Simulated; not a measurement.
# FeGa8La2, r2SCAN: a self-consistent calculation at fixed positions

Program: an electronic-structure code (development build), plane waves with its own PAW datasets. The cell is a known structure type with other elements put in, then strained and with its atoms displaced. It was generated, and needn't be a real material.

## Input

Lengths are in Å, energies in eV and positions fractional. Keys for the starting density, mixing and convergence are left out.

```yaml
crystal:
  lattice:
    - [4.253442, 0.06516, 0.079902]
    - [0.06516, 4.320796, -0.077895]
    - [0.20924, -0.203984, 11.453074]
  atoms:
    - { symbol: Fe, position: [0.026725, 0.00506, 0.997218] }
    - { symbol: Ga, position: [0.998661, 0.50138, 0.109385] }
    - { symbol: Ga, position: [0.497853, 0.007735, 0.112471] }
    - { symbol: Ga, position: [0.000806, 0.506711, 0.886801] }
    - { symbol: Ga, position: [0.492072, 0.008882, 0.889073] }
    - { symbol: Ga, position: [0.490047, 0.497276, 0.279895] }
    - { symbol: Ga, position: [0.477952, 0.496429, 0.721915] }
    - { symbol: La, position: [0.007133, 0.992866, 0.327304] }
    - { symbol: La, position: [0.011141, 0.995554, 0.677337] }
    - { symbol: Ga, position: [0.98783, 0.481569, 0.496731] }
    - { symbol: Ga, position: [0.47786, 0.000943, 0.505275] }
kpoints:
  mp_grid: { grid: [4, 4, 2], shift: [0.0, 0.5, 0.5] }
magnetization:
  spin_polarized: false
scf:
  occupations: { method: fermi_dirac }
  lower_state_search: "off"
hamiltonian:
  pseudopotentials: { kind: paw }
  xc: r2scan
basis:
  ecutwfc: 500
```

## Result

- Free energy: -47340.0285 eV per cell, -4303.6390 eV per atom (its zero depends on the PAW datasets)
- Energy extrapolated to zero smearing: -47339.9404 eV per cell
- Valence electrons: 142
- k-points at the start of the run: 16
- Spin: not polarised

Electrons near each atom are the smooth valence density's integral over a sphere (radii in Å: Fe 1.40, Ga 1.40, La 1.40). The spheres may overlap, only waves up to 11 Å⁻¹ are summed, and the values aren't ionic charges.

| Atom | Electrons |
|---|---|
| Fe 1 | 16.04 |
| Ga 2 | 12.09 |
| Ga 3 | 12.09 |
| Ga 4 | 12.12 |
| Ga 5 | 12.15 |
| Ga 6 | 11.99 |
| Ga 7 | 12.02 |
| La 8 | 8.39 |
| La 9 | 8.42 |
| Ga 10 | 12.06 |
| Ga 11 | 12.08 |

Long-wave Fourier components of the smooth valence density, as its integral over the cell times exp(-iG·r), in electrons:

| h k l | d, Å | Re | Im |
|---|---|---|---|
| 0 0 1 | 11.441 | 15.1 | 0.73 |
| 0 0 2 | 5.721 | 14.3 | 0.81 |
| 0 1 0 | 4.317 | 5.27 | -2.24 |
| 1 0 0 | 4.250 | 5.10 | -6.46 |
| 0 1 -1 | 4.089 | 11.5 | -0.32 |
| 1 0 1 | 4.034 | 12.7 | -1.28 |
| 0 1 1 | 3.991 | 11.4 | 0.89 |
| 1 0 -1 | 3.935 | 9.96 | -1.43 |
| 0 0 3 | 3.814 | -6.17 | 0.17 |
| 0 1 -2 | 3.508 | 25.2 | -0.77 |
| 1 0 2 | 3.475 | 24.9 | 0.93 |
| 0 1 2 | 3.387 | 24.4 | -2.28 |
| 1 0 -2 | 3.351 | 24.5 | -2.16 |
| 1 1 0 | 3.077 | -17.0 | -2.48 |

This state isn't known to be the ground state.
